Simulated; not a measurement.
# P2Ni2Eu, PBE0: a self-consistent calculation at fixed positions

Program: an electronic-structure code (development build), plane waves with its own PAW datasets. The cell is strained, with displaced atoms. It was generated, and needn't be a real material.

## Input

Lengths are in Å, energies in eV and positions fractional. Keys for the starting density, mixing and convergence are left out.

```yaml
crystal:
  lattice:
    - [0.088319, 3.760042, 0.025654]
    - [3.954255, 0.088319, -0.074411]
    - [2.110748, 1.893337, -4.689967]
  atoms:
    - { symbol: P, position: [0.354588, 0.333434, 0.269294] }
    - { symbol: P, position: [0.599629, 0.642931, 0.740115] }
    - { symbol: Ni, position: [0.717184, 0.234056, 0.545387], spin: 2.0 }
    - { symbol: Ni, position: [0.217758, 0.768494, 0.502861], spin: 2.0 }
    - { symbol: Eu, position: [0.004285, 0.953647, 0.013796], spin: 7.0 }
kpoints:
  mp_grid: { grid: [3, 3, 2], shift: [0, 0, 0] }
magnetization:
  spin_polarized: true
scf:
  occupations: { method: methfessel_paxton, width: 0.0123 }
hamiltonian:
  pseudopotentials: { kind: paw }
  xc: pbe0
basis:
  ecutwfc: 420
```

## Result

The hybrid ran on the mesh above. Its free energy and density were then corrected to a 5×5×4 mesh, by adding the change that a PBE run showed between the two meshes.

- Free energy: -21959.0849 eV per cell, -4391.8170 eV per atom (its zero depends on the PAW datasets)
- Valence electrons: 63
- k-points at the start of the run: 10
- Spin: collinear
- Total spin moment of the cell: about 6.8 μB

Electrons near each atom are the smooth valence density's integral over a sphere (radii in Å: P 1.39, Ni 1.38, Eu 1.40). The spheres may overlap, only waves up to 11 Å⁻¹ are summed, and the values aren't ionic charges. The spin moments are the program's own, from other spheres that don't overlap.

| Atom | Electrons | Spin moment, μB |
|---|---|---|
| P 1 | 5.10 | -0.02 |
| P 2 | 5.26 | -0.02 |
| Ni 3 | 18.40 | -0.04 |
| Ni 4 | 18.50 | -0.04 |
| Eu 5 | 15.04 | 6.67 |

Long-wave Fourier components of the smooth valence density, as the integral over the cell of the density times exp(-iG·r), in electrons:

| h k l | d, Å | Re | Im |
|---|---|---|---|
| 0 0 1 | 4.663 | -18.8 | 3.65 |
| 0 1 1 | 3.688 | 8.05 | 2.07 |
| 0 1 0 | 3.587 | 11.3 | 3.01 |
| 1 0 0 | 3.503 | 7.67 | -0.81 |
| 1 0 1 | 3.467 | 4.19 | -1.80 |
| 1 1 1 | 2.787 | -14.6 | 1.01 |
| 1 -1 0 | 2.661 | -14.3 | -7.95 |
| 0 1 2 | 2.490 | 5.80 | 2.18 |
| 1 0 -1 | 2.413 | 12.2 | 1.86 |
| 1 1 2 | 2.409 | 31.5 | -1.88 |
| 0 1 -1 | 2.398 | 3.04 | 2.18 |
| 1 0 2 | 2.378 | 15.2 | -2.01 |
| 1 1 0 | 2.375 | 30.4 | 6.56 |
| 1 -1 -1 | 2.348 | 29.7 | 6.81 |

This state isn't known to be the ground state. The atoms' spin moments are those before the correction to the finer mesh.
